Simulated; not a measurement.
# KIS2, PBEsol: a self-consistent calculation at fixed positions

Program: an electronic-structure code (development build), plane waves with its own PAW datasets. The cell is a known structure type with other elements put in, then strained and with its atoms displaced. It was generated, and needn't be a real material.

## Input

Lengths are in Å, energies in eV and positions fractional. Keys for the starting density, mixing and convergence are left out.

```yaml
crystal:
  lattice:
    - [4.189693, 0.010495, -0.007434]
    - [-2.085758, 3.626265, -0.005601]
    - [-0.019702, -2.440749, 7.743867]
  atoms:
    - { symbol: K, position: [0.012965, 0.016332, 0.996401] }
    - { symbol: I, position: [0.502643, 0.003549, 0.496532] }
    - { symbol: S, position: [0.224384, 0.460075, 0.696962] }
    - { symbol: S, position: [0.775748, 0.536952, 0.298469] }
kpoints:
  mp_grid: { grid: [5, 5, 3], shift: [0.5, 0.5, 0.0] }
magnetization:
  spin_polarized: false
scf:
  occupations: { method: fermi_dirac, width: 0.031 }
  lower_state_search: "off"
hamiltonian:
  pseudopotentials: { kind: paw }
  xc: pbesol
basis:
  ecutwfc: 420
```

## Result

- Free energy: -10717.8689 eV per cell, -2679.4672 eV per atom (its zero depends on the PAW datasets)
- Energy extrapolated to zero smearing: -10717.8614 eV per cell
- Valence electrons: 38
- k-points at the start of the run: 38
- Spin: not polarised

Electrons near each atom are the smooth valence density's integral over a sphere (radii in Å: K 1.40, I 1.40, S 1.32). The spheres may overlap, only waves up to 11 Å⁻¹ are summed, and the values aren't ionic charges.

| Atom | Electrons |
|---|---|
| K 1 | 7.82 |
| I 2 | 14.82 |
| S 3 | 5.09 |
| S 4 | 5.09 |

Long-wave Fourier components of the smooth valence density, as its integral over the cell times exp(-iG·r), in electrons:

| h k l | d, Å | Re | Im |
|---|---|---|---|
| 0 0 1 | 7.737 | -10.8 | -0.20 |
| 0 0 2 | 3.869 | 12.0 | 0.62 |
| 0 1 -1 | 3.591 | -5.13 | -0.23 |
| 1 0 0 | 3.590 | -4.54 | -0.29 |
| 1 -1 0 | 3.578 | -5.08 | 0.06 |
| 1 0 -1 | 3.476 | 10.4 | -0.93 |
| 0 1 0 | 3.461 | 10.5 | -0.89 |
| 1 -1 1 | 3.456 | 10.5 | 0.53 |
| 0 1 -2 | 3.086 | 20.3 | -1.53 |
| 1 0 1 | 3.074 | 20.2 | -0.18 |
| 1 -1 -1 | 3.073 | 20.3 | -0.29 |
| 1 0 -2 | 2.871 | -2.65 | -0.10 |
| 1 -1 2 | 2.855 | -2.31 | -0.11 |
| 0 1 1 | 2.853 | -2.28 | -0.33 |

This state isn't known to be the ground state.
